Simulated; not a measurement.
# GdPd2Al3, PBE +U: a self-consistent calculation at fixed positions

Program: an electronic-structure code (development build), plane waves with its own PAW datasets. The cell is strained, with displaced atoms. It was generated, and needn't be a real material.

## Input

Lengths are in Å, energies in eV and positions fractional. Keys for the starting density, mixing and convergence are left out.

```yaml
crystal:
  lattice:
    - [5.318451, 0.072972, 0.084382]
    - [-2.596029, 4.818693, -0.039254]
    - [0.06563, 0.002638, 4.173666]
  atoms:
    - { symbol: Gd, position: [0.01377, 0.048009, 0.947716], spin: 7, spin_axis: [0.45546, 0.00662, 0.89023] }
    - { symbol: Pd, position: [0.282788, 0.579474, 0.981149], spin: 1, spin_axis: [0.43863, 0.00564, -0.89865] }
    - { symbol: Pd, position: [0.692456, 0.35178, 0.001794], spin: 1, spin_axis: [0.45546, 0.00662, 0.89023] }
    - { symbol: Al, position: [0.608307, 0.0685, 0.568568] }
    - { symbol: Al, position: [0.494681, 0.492358, 0.511812] }
    - { symbol: Al, position: [0.086465, 0.565792, 0.46411] }
kpoints:
  mp_grid: { grid: [4, 4, 4], shift: [0.0, 0.0, 0.0] }
magnetization:
  noncollinear: true
  spin_orbit: false
scf:
  occupations: { method: fermi_dirac, width: 0.0231 }
hamiltonian:
  pseudopotentials: { kind: paw }
  xc: pbe
  hubbard:
    projectors: all-electron-ortho-atomic
    sites:
      - { species: Gd, l: f, u: 5.23, j: 0.59 }
      - { species: Pd, l: d, u: 3.22, j: 0.66 }
basis:
  ecutwfc: 420
```

## Result

- Free energy: -24891.1835 eV per cell, -4148.5306 eV per atom (its zero depends on the PAW datasets)
- Energy extrapolated to zero smearing: -24891.1808 eV per cell
- Valence electrons: 63
- k-points at the start of the run: 64
- Spin: spinor wavefunctions
- Total spin moment of the cell: about (3.4, 0.1, 6.6) μB

Electrons near each atom are the smooth valence density's integral over a sphere (radii in Å: Gd 1.40, Pd 1.40, Al 1.40). The spheres may overlap, only waves up to 11 Å⁻¹ are summed, and the values aren't ionic charges. The spin moments are the program's own, under a smooth weight round each atom that overlaps its neighbours', so an atom can show some of a neighbour's spin and they needn't add up to the total.

| Atom | Electrons | Spin moment (x, y, z), μB |
|---|---|---|
| Gd 1 | 15.78 | 3.10, 0.05, 6.05 |
| Pd 2 | 17.78 | 0.01, 0.00, 0.02 |
| Pd 3 | 17.61 | 0.01, 0.00, 0.01 |
| Al 4 | 2.35 | 0.01, 0.00, 0.02 |
| Al 5 | 2.42 | 0.01, 0.00, 0.01 |
| Al 6 | 2.59 | 0.00, 0.00, 0.01 |

Eigenvalues of the Hubbard occupation matrices (spin and orbital together):

- Gd 1 4f: 0.00 0.00 0.00 0.00 0.01 0.01 0.01 1.00 1.00 1.00 1.00 1.00 1.00 1.00
- Pd 2 4d: 0.93 0.93 0.93 0.94 0.94 0.94 0.95 0.95 0.95 0.95
- Pd 3 4d: 0.92 0.92 0.93 0.93 0.94 0.94 0.95 0.95 0.96 0.96

Long-wave Fourier components of the smooth valence density, as its integral over the cell times exp(-iG·r), in electrons:

| h k l | d, Å | Re | Im |
|---|---|---|---|
| 0 1 0 | 4.854 | -10.5 | -9.25 |
| 1 0 0 | 4.715 | 4.04 | -1.72 |
| 1 -1 0 | 4.611 | -0.35 | 5.27 |
| 0 0 1 | 4.172 | 37.1 | 6.11 |
| 1 0 1 | 3.169 | 5.52 | 1.50 |
| 0 1 1 | 3.165 | -6.93 | -4.56 |
| 0 1 -1 | 3.163 | -7.86 | -9.51 |
| 1 -1 1 | 3.136 | -1.87 | 6.21 |
| 1 0 -1 | 3.082 | 2.29 | -4.14 |
| 1 -1 -1 | 3.053 | 2.59 | 0.26 |
| 1 1 0 | 2.797 | 26.7 | 2.46 |
| 1 -2 0 | 2.732 | 26.3 | -2.17 |
| 2 -1 0 | 2.658 | 29.6 | -0.06 |
| 0 2 0 | 2.427 | 9.49 | -3.77 |

This state isn't known to be the ground state.
